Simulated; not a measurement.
# CuO2Ca2Cl2, PBEsol: a self-consistent calculation at fixed positions

Program: an electronic-structure code (development build), plane waves with its own PAW datasets. The cell is strained, with displaced atoms. It was generated, and needn't be a real material.

## Input

Lengths are in Å, energies in eV and positions fractional. Keys for the starting density, mixing and convergence are left out.

```yaml
crystal:
  lattice:
    - [0.020138, 3.936442, 0.015455]
    - [3.901039, 0.020138, 0.014671]
    - [1.932175, 1.948357, -7.596649]
  atoms:
    - { symbol: Cu, position: [0.034174, 0.013085, 0.992892] }
    - { symbol: O, position: [0.490392, 0.001212, 0.012491] }
    - { symbol: O, position: [0.995501, 0.4934, 0.011242] }
    - { symbol: Ca, position: [0.429994, 0.40506, 0.211711] }
    - { symbol: Ca, position: [0.597983, 0.626051, 0.783737] }
    - { symbol: Cl, position: [0.177973, 0.17372, 0.643595] }
    - { symbol: Cl, position: [0.845927, 0.83352, 0.364714] }
kpoints:
  mp_grid: { grid: [5, 5, 3], shift: [0.0, 0.0, 0.5] }
magnetization:
  spin_polarized: false
scf:
  occupations: { method: fermi_dirac, width: 0.0126 }
  lower_state_search: "off"
hamiltonian:
  pseudopotentials: { kind: paw }
  xc: pbesol
total_charge: -1
basis:
  ecutwfc: 420
```

## Result

- Free energy: -13418.8606 eV per cell, -1916.9801 eV per atom (its zero depends on the PAW datasets)
- Energy extrapolated to zero smearing: -13418.8601 eV per cell
- Valence electrons: 66
- k-points at the start of the run: 38
- Spin: not polarised

Electrons near each atom are the smooth valence density's integral over a sphere (radii in Å: Cu 1.40, O 0.95, Ca 1.40, Cl 1.28). The spheres may overlap, only waves up to 11 Å⁻¹ are summed, and the values aren't ionic charges.

| Atom | Electrons |
|---|---|
| Cu 1 | 19.43 |
| O 2 | 5.69 |
| O 3 | 5.68 |
| Ca 4 | 8.56 |
| Ca 5 | 8.52 |
| Cl 6 | 6.28 |
| Cl 7 | 6.27 |

Long-wave Fourier components of the smooth valence density, as its integral over the cell times exp(-iG·r), in electrons:

| h k l | d, Å | Re | Im |
|---|---|---|---|
| 0 0 1 | 7.611 | 25.7 | 0.20 |
| 1 0 0 | 3.818 | 8.70 | -2.87 |
| 0 0 2 | 3.806 | 12.4 | -0.37 |
| 1 0 1 | 3.804 | 9.71 | -2.46 |
| 0 1 0 | 3.785 | 10.1 | -0.65 |
| 0 1 1 | 3.772 | 8.66 | -0.15 |
| 1 0 -1 | 3.122 | 10.4 | -3.98 |
| 0 1 -1 | 3.104 | 12.6 | -2.69 |
| 1 0 2 | 3.099 | 14.2 | -1.38 |
| 0 1 2 | 3.082 | 12.4 | 0.03 |
| 1 1 1 | 2.785 | 21.5 | -5.95 |
| 1 -1 0 | 2.757 | 21.8 | -2.31 |
| 1 1 0 | 2.625 | 5.33 | -4.83 |
| 1 1 2 | 2.606 | 2.09 | -1.64 |

This state isn't known to be the ground state.
